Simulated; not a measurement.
# Cr2I4, LC-ωPBE: a self-consistent calculation at fixed positions

Program: an electronic-structure code (development build), plane waves with its own PAW datasets. The cell is a known structure type with other elements put in, at an estimated volume. It was generated, and needn't be a real material.

## Input

Lengths are in Å, energies in eV and positions fractional. Keys for the starting density, mixing and convergence are left out.

```yaml
crystal:
  lattice:
    - [4.121848, 0.0, 0.0]
    - [-2.060924, 3.569627, 0.0]
    - [0.0, 0.0, 13.289071]
  atoms:
    - { symbol: Cr, position: [0.33333, 0.66667, 0.0], spin: 3.0 }
    - { symbol: Cr, position: [0.66666, 0.33333, 0.5], spin: 3.0 }
    - { symbol: I, position: [0.33333, 0.66667, 0.375], spin: 0.0 }
    - { symbol: I, position: [0.66666, 0.33333, 0.875], spin: 0.0 }
    - { symbol: I, position: [0.0, 0.0, 0.625], spin: 0.0 }
    - { symbol: I, position: [0.0, 0.0, 0.125], spin: 0.0 }
kpoints:
  mp_grid: { grid: [5, 5, 2], shift: [0, 0, 0] }
magnetization:
  spin_polarized: true
scf:
  occupations: { method: cold, width: 0.2725 }
hamiltonian:
  pseudopotentials: { kind: paw }
  xc: lc_wpbe
basis:
  ecutwfc: 420
```

## Result

- Free energy: -36803.6235 eV per cell, -6133.9372 eV per atom (its zero depends on the PAW datasets)
- Energy extrapolated to zero smearing: -36803.6235 eV per cell
- Valence electrons: 96
- k-points at the start of the run: 10
- Spin: collinear
- Total spin moment of the cell: about 8.0 μB

Electrons near each atom are the smooth valence density's integral over a sphere (radii in Å: Cr 1.40, I 1.40). The spheres may overlap, only waves up to 11 Å⁻¹ are summed, and the values aren't ionic charges. The spin moments are the program's own, from other spheres that don't overlap.

| Atom | Electrons | Spin moment, μB |
|---|---|---|
| Cr 1 | 12.72 | 3.76 |
| Cr 2 | 12.72 | 3.76 |
| I 3 | 15.16 | -0.02 |
| I 4 | 15.16 | -0.02 |
| I 5 | 15.16 | -0.02 |
| I 6 | 15.16 | -0.02 |

Long-wave Fourier components of the smooth valence density, as its integral over the cell times exp(-iG·r), in electrons:

| h k l | d, Å | Re | Im |
|---|---|---|---|
| 0 0 2 | 6.644 | 25.1 | 0.00 |
| 0 1 0 | 3.570 | 1.34 | 0.00 |
| 1 0 0 | 3.570 | 1.34 | 0.00 |
| 1 -1 0 | 3.570 | 1.35 | 0.00 |
| 0 1 1 | 3.447 | 13.8 | 3.55 |
| 0 1 -1 | 3.447 | -13.8 | 3.55 |
| 1 0 1 | 3.447 | -13.8 | -3.55 |
| 1 0 -1 | 3.447 | 13.8 | -3.55 |
| 1 -1 1 | 3.447 | 13.8 | 3.58 |
| 1 -1 -1 | 3.447 | -13.8 | 3.58 |
| 0 0 4 | 3.322 | -24.2 | 0.00 |
| 0 1 2 | 3.145 | -9.51 | -31.6 |
| 0 1 -2 | 3.145 | -9.51 | 31.6 |
| 1 0 2 | 3.145 | -9.51 | -31.6 |

This state isn't known to be the ground state.
